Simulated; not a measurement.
# Ni2F4, a composed functional: a self-consistent calculation at fixed positions

Program: an electronic-structure code (development build), plane waves with its own PAW datasets. The cell matches entry 9007538 of the Crystallography Open Database, at 0.996 times its volume per atom.

## Input

Lengths are in Å, energies in eV and positions fractional. Keys for the starting density, mixing and convergence are left out.

```yaml
crystal:
  lattice:
    - [4.644222, 0.0, 0.0]
    - [0.0, 4.644222, 0.0]
    - [0.0, 0.0, 3.080101]
  atoms:
    - { symbol: Ni, position: [0.0, 0.0, 0.0], spin: 2.0 }
    - { symbol: Ni, position: [0.5, 0.5, 0.5], spin: -2.0 }
    - { symbol: F, position: [0.3012, 0.3012, 0.0] }
    - { symbol: F, position: [0.1988, 0.8012, 0.5] }
    - { symbol: F, position: [0.6988, 0.6988, 0.0] }
    - { symbol: F, position: [0.8012, 0.1988, 0.5] }
kpoints:
  mp_grid: { grid: [4, 4, 6], shift: [0, 0, 0] }
magnetization:
  spin_polarized: true
scf:
  occupations: { method: fermi_dirac }
hamiltonian:
  pseudopotentials: { kind: paw }
  xc:
    exchange: pbe
    correlation: pbe
    exx: { coeff: 0.396, omega: 0.218 }
basis:
  ecutwfc: 420
```

## Result

- Free energy: -14911.2115 eV per cell, -2485.2019 eV per atom (its zero depends on the PAW datasets)
- Energy extrapolated to zero smearing: -14911.2115 eV per cell
- Valence electrons: 64
- k-points at the start of the run: 28
- Spin: collinear
- Total spin moment of the cell: about 0.0 μB

Electrons near each atom are the smooth valence density's integral over a sphere (radii in Å: Ni 1.38, F 0.96). The spheres may overlap, only waves up to 11 Å⁻¹ are summed, and the values aren't ionic charges. The spin moments are the program's own, from other spheres that don't overlap.

| Atom | Electrons | Spin moment, μB |
|---|---|---|
| Ni 1 | 17.52 | 1.79 |
| Ni 2 | 17.52 | -1.79 |
| F 3 | 6.81 | -0.03 |
| F 4 | 6.81 | 0.03 |
| F 5 | 6.81 | -0.03 |
| F 6 | 6.81 | 0.03 |

Long-wave Fourier components of the smooth valence density, as its integral over the cell times exp(-iG·r), in electrons:

| h k l | d, Å | Re | Im |
|---|---|---|---|
| 1 1 0 | 3.284 | 30.0 | 0.00 |
| 1 -1 0 | 3.284 | 30.0 | 0.00 |
| 0 1 1 | 2.567 | 18.5 | 0.00 |
| 0 1 -1 | 2.567 | 18.5 | 0.00 |
| 1 0 1 | 2.567 | 18.5 | 0.00 |
| 1 0 -1 | 2.567 | 18.5 | 0.00 |
| 0 2 0 | 2.322 | 8.61 | 0.00 |
| 2 0 0 | 2.322 | 8.61 | 0.00 |
| 1 1 1 | 2.247 | -16.3 | 0.00 |
| 1 1 -1 | 2.247 | -16.3 | 0.00 |
| 1 -1 1 | 2.247 | 16.3 | 0.00 |
| 1 -1 -1 | 2.247 | 16.3 | 0.00 |
| 1 2 0 | 2.077 | 9.53 | 0.00 |
| 1 -2 0 | 2.077 | -9.53 | 0.00 |

This state isn't known to be the ground state.
